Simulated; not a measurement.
# Si4Ge, a composed functional: a self-consistent calculation at fixed positions

Program: an electronic-structure code (development build), plane waves with its own PAW datasets. The cell is a known structure type with other elements put in, at an estimated volume. It was generated, and needn't be a real material.

## Input

Lengths are in Å, energies in eV and positions fractional. Keys for the starting density, mixing and convergence are left out.

```yaml
crystal:
  lattice:
    - [0.0, 4.101156, 0.0]
    - [4.101156, 0.0, 0.0]
    - [2.050578, 2.050578, -4.861129]
  atoms:
    - { symbol: Si, position: [0.75, 0.25, 0.5] }
    - { symbol: Si, position: [0.25, 0.75, 0.5] }
    - { symbol: Si, position: [0.377, 0.377, 0.246] }
    - { symbol: Si, position: [0.623, 0.623, 0.754] }
    - { symbol: Ge, position: [0.0, 0.0, 0.0] }
kpoints:
  mp_grid: { grid: [5, 5, 4], shift: [0.5, 0.5, 0.0] }
magnetization:
  spin_polarized: false
scf:
  occupations: { method: fermi_dirac }
  lower_state_search: "off"
hamiltonian:
  pseudopotentials: { kind: paw }
  xc: { exchange: { b88: 0.37, pbe: 0.63 }, correlation: pbe }
basis:
  ecutwfc: 420
```

## Result

- Free energy: -6843.4557 eV per cell, -1368.6911 eV per atom (its zero depends on the PAW datasets)
- Energy extrapolated to zero smearing: -6843.3940 eV per cell
- Valence electrons: 30
- k-points at the start of the run: 33
- Spin: not polarised

Electrons near each atom are the smooth valence density's integral over a sphere (radii in Å: Si 1.40, Ge 1.40). The spheres may overlap, only waves up to 11 Å⁻¹ are summed, and the values aren't ionic charges.

| Atom | Electrons |
|---|---|
| Si 1 | 3.59 |
| Si 2 | 3.59 |
| Si 3 | 3.73 |
| Si 4 | 3.73 |
| Ge 5 | 12.56 |

Long-wave Fourier components of the smooth valence density, as its integral over the cell times exp(-iG·r), in electrons:

| h k l | d, Å | Re | Im |
|---|---|---|---|
| 0 0 1 | 4.861 | 7.03 | 0.00 |
| 0 1 0 | 3.779 | 8.23 | 0.00 |
| 0 1 1 | 3.779 | 8.24 | 0.00 |
| 1 0 0 | 3.779 | 8.23 | 0.00 |
| 1 0 1 | 3.779 | 8.24 | 0.00 |
| 1 1 1 | 2.900 | 9.43 | 0.00 |
| 1 -1 0 | 2.900 | 9.45 | 0.00 |
| 0 1 2 | 2.543 | 9.52 | 0.00 |
| 0 1 -1 | 2.543 | 9.52 | 0.00 |
| 1 0 2 | 2.543 | 9.52 | 0.00 |
| 1 0 -1 | 2.543 | 9.52 | 0.00 |
| 1 1 0 | 2.490 | 9.56 | 0.00 |
| 1 1 2 | 2.490 | 9.55 | 0.00 |
| 1 -1 1 | 2.490 | 9.56 | 0.00 |

This state isn't known to be the ground state.
